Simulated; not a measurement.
# O2YCr, PBE: a self-consistent calculation at fixed positions

Program: an electronic-structure code (development build), plane waves with its own PAW datasets. The cell is a known structure type with other elements put in, then strained and with its atoms displaced. It was generated, and needn't be a real material.

## Input

Lengths are in Å, energies in eV and positions fractional. Keys for the starting density, mixing and convergence are left out.

```yaml
crystal:
  lattice:
    - [3.395254, -0.084779, 0.011745]
    - [-1.771047, 2.897533, -0.026568]
    - [0.068422, -1.943052, 5.314269]
  atoms:
    - { symbol: O, position: [0.242433, 0.426405, 0.720219] }
    - { symbol: O, position: [0.680082, 0.491813, 0.248127] }
    - { symbol: "Y", position: [0.960926, 0.939252, 0.964992] }
    - { symbol: Cr, position: [0.590628, 0.105915, 0.51744] }
kpoints:
  mp_grid: { grid: [6, 7, 4], shift: [0.5, 0.5, 0.5] }
magnetization:
  spin_polarized: false
scf:
  occupations: { method: fermi_dirac, width: 0.0252 }
  lower_state_search: "off"
hamiltonian:
  pseudopotentials: { kind: paw }
  xc: pbe
basis:
  ecutwfc: 420
```

## Result

- Free energy: -8362.6114 eV per cell, -2090.6528 eV per atom (its zero depends on the PAW datasets)
- Energy extrapolated to zero smearing: -8362.6054 eV per cell
- Valence electrons: 37
- k-points at the start of the run: 84
- Spin: not polarised

Electrons near each atom are the smooth valence density's integral over a sphere (radii in Å: O 0.95, Y 1.40, Cr 1.40). The spheres may overlap, only waves up to 11 Å⁻¹ are summed, and the values aren't ionic charges.

| Atom | Electrons |
|---|---|
| O 1 | 5.70 |
| O 2 | 5.61 |
| Y 3 | 9.16 |
| Cr 4 | 13.28 |

Long-wave Fourier components of the smooth valence density, as its integral over the cell times exp(-iG·r), in electrons:

| h k l | d, Å | Re | Im |
|---|---|---|---|
| 0 0 1 | 5.300 | -4.83 | 3.06 |
| 1 -1 0 | 2.924 | -0.66 | -1.74 |
| 0 1 -1 | 2.814 | -3.75 | 5.37 |
| 1 0 0 | 2.807 | -4.42 | 5.73 |
| 1 -1 1 | 2.805 | 5.87 | -0.46 |
| 1 0 -1 | 2.687 | 4.58 | -4.89 |
| 0 1 0 | 2.672 | 3.19 | -5.75 |
| 0 0 2 | 2.650 | 4.51 | -1.55 |
| 1 -1 -1 | 2.370 | 17.7 | -0.44 |
| 0 1 -2 | 2.333 | 18.0 | -3.15 |
| 1 0 1 | 2.316 | 15.9 | -0.79 |
| 1 -1 2 | 2.190 | -5.66 | 1.65 |
| 1 0 -2 | 2.125 | -1.17 | 1.94 |
| 0 1 1 | 2.108 | -0.63 | 7.33 |

This state isn't known to be the ground state.
